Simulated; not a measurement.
# Sn2Ag2Sr, PBE with spin-orbit coupling: a self-consistent calculation at fixed positions

Program: an electronic-structure code (development build), plane waves with its own PAW datasets. The cell is a known structure type with other elements put in, then strained and with its atoms displaced. It was generated, and needn't be a real material.

## Input

Lengths are in Å, energies in eV and positions fractional. Keys for the starting density, mixing and convergence are left out.

```yaml
crystal:
  lattice:
    - [-0.015597, 4.832302, 0.002162]
    - [4.84424, -0.015597, -0.008453]
    - [2.424627, 2.405718, -5.845282]
  atoms:
    - { symbol: Sn, position: [0.357168, 0.347834, 0.23722] }
    - { symbol: Sn, position: [0.633222, 0.600974, 0.753075] }
    - { symbol: Ag, position: [0.760145, 0.326615, 0.481584] }
    - { symbol: Ag, position: [0.30065, 0.794918, 0.470921] }
    - { symbol: Sr, position: [0.975588, 0.956723, 0.011762] }
kpoints:
  mp_grid: { grid: [4, 4, 3], shift: [0.0, 0.0, 0.0] }
magnetization:
  noncollinear: true
  spin_orbit: true
scf:
  occupations: { method: gaussian, width: 0.0117 }
hamiltonian:
  pseudopotentials: { kind: paw_fr }
  xc: pbe
basis:
  ecutwfc: 420
```

## Result

- Free energy: -30784.5409 eV per cell, -6156.9082 eV per atom (its zero depends on the PAW datasets)
- Energy extrapolated to zero smearing: -30784.5408 eV per cell
- Valence electrons: 76
- k-points at the start of the run: 26
- Spin: spinor wavefunctions, with every site's spin moment under 0.01 μB

Electrons near each atom are the smooth valence density's integral over a sphere (radii in Å: Sn 1.40, Ag 1.40, Sr 1.40). The spheres may overlap, only waves up to 11 Å⁻¹ are summed, and the values aren't ionic charges.

| Atom | Electrons |
|---|---|
| Sn 1 | 12.35 |
| Sn 2 | 12.30 |
| Ag 3 | 18.09 |
| Ag 4 | 18.08 |
| Sr 5 | 7.97 |

Long-wave Fourier components of the smooth valence density, as its integral over the cell times exp(-iG·r), in electrons:

| h k l | d, Å | Re | Im |
|---|---|---|---|
| 0 0 1 | 5.842 | -24.5 | -5.57 |
| 0 1 1 | 4.480 | -5.18 | -2.68 |
| 0 1 0 | 4.469 | -11.3 | 0.57 |
| 1 0 0 | 4.467 | -11.2 | 1.36 |
| 1 0 1 | 4.464 | -7.42 | -0.62 |
| 1 -1 0 | 3.432 | -3.24 | -8.10 |
| 1 1 1 | 3.410 | -2.69 | 17.1 |
| 0 1 2 | 3.041 | 10.4 | 3.20 |
| 1 0 -1 | 3.034 | 20.3 | -0.32 |
| 1 0 2 | 3.031 | 12.4 | 0.71 |
| 0 1 -1 | 3.030 | 16.8 | 2.19 |
| 1 -1 -1 | 2.963 | 28.3 | 0.89 |
| 1 -1 1 | 2.955 | 29.4 | 7.13 |
| 1 1 2 | 2.947 | 31.2 | -4.80 |

This state isn't known to be the ground state.
